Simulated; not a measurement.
# Sc3Si3Sn3, PBE: a self-consistent calculation at fixed positions

Program: an electronic-structure code (development build), plane waves with its own PAW datasets. The cell is a known structure type with other elements put in, at an estimated volume. It was generated, and needn't be a real material.

## Input

Lengths are in Å, energies in eV and positions fractional. Keys for the starting density, mixing and convergence are left out.

```yaml
crystal:
  lattice:
    - [3.424302, 5.931063, 0.0]
    - [-3.424302, 5.931063, 0.0]
    - [0.0, 0.0, 4.196002]
  atoms:
    - { symbol: Sc, position: [0.5618, 0.4382, 0.5] }
    - { symbol: Sc, position: [0.4382, 0.0, 0.5] }
    - { symbol: Sc, position: [0.0, 0.5618, 0.5] }
    - { symbol: Si, position: [0.2434, 0.7566, 0.0] }
    - { symbol: Si, position: [0.7566, 0.0, 0.0] }
    - { symbol: Si, position: [0.0, 0.2434, 0.0] }
    - { symbol: Sn, position: [0.6667, 0.6666, 0.0] }
    - { symbol: Sn, position: [0.3333, 0.3334, 0.0] }
    - { symbol: Sn, position: [0.0, 0.0, 0.5] }
kpoints:
  mp_grid: { grid: [3, 3, 4], shift: [0.0, 0.0, 0.0] }
magnetization:
  spin_polarized: false
scf:
  occupations: { method: gaussian, width: 0.0531 }
  lower_state_search: "off"
hamiltonian:
  pseudopotentials: { kind: paw }
  xc: pbe
basis:
  ecutwfc: 420
```

## Result

- Free energy: -26387.1097 eV per cell, -2931.9011 eV per atom (its zero depends on the PAW datasets)
- Energy extrapolated to zero smearing: -26387.1061 eV per cell
- Valence electrons: 87
- k-points at the start of the run: 12
- Spin: not polarised

Electrons near each atom are the smooth valence density's integral over a sphere (radii in Å: Sc 1.40, Si 1.40, Sn 1.40). The spheres may overlap, only waves up to 11 Å⁻¹ are summed, and the values aren't ionic charges.

| Atom | Electrons |
|---|---|
| Sc 1 | 9.62 |
| Sc 2 | 9.62 |
| Sc 3 | 9.62 |
| Si 4 | 3.38 |
| Si 5 | 3.38 |
| Si 6 | 3.38 |
| Sn 7 | 12.62 |
| Sn 8 | 12.62 |
| Sn 9 | 12.54 |

Long-wave Fourier components of the smooth valence density, as its integral over the cell times exp(-iG·r), in electrons:

| h k l | d, Å | Re | Im |
|---|---|---|---|
| 0 1 0 | 5.931 | -4.82 | 0.00 |
| 1 0 0 | 5.931 | -4.80 | 0.00 |
| 1 1 0 | 5.931 | -4.80 | 0.00 |
| 0 0 1 | 4.196 | -7.39 | 0.00 |
| 0 1 1 | 3.425 | -10.5 | 0.00 |
| 0 1 -1 | 3.425 | -10.5 | 0.00 |
| 1 0 1 | 3.425 | -10.5 | 0.00 |
| 1 0 -1 | 3.425 | -10.5 | 0.00 |
| 1 1 1 | 3.425 | -10.5 | 0.00 |
| 1 1 -1 | 3.425 | -10.5 | 0.00 |
| 1 -1 0 | 3.424 | 17.9 | -7.35 |
| 1 2 0 | 3.424 | 17.9 | -7.35 |
| 2 1 0 | 3.424 | 17.9 | 7.35 |
| 0 2 0 | 2.966 | 14.1 | 0.00 |

This state isn't known to be the ground state.
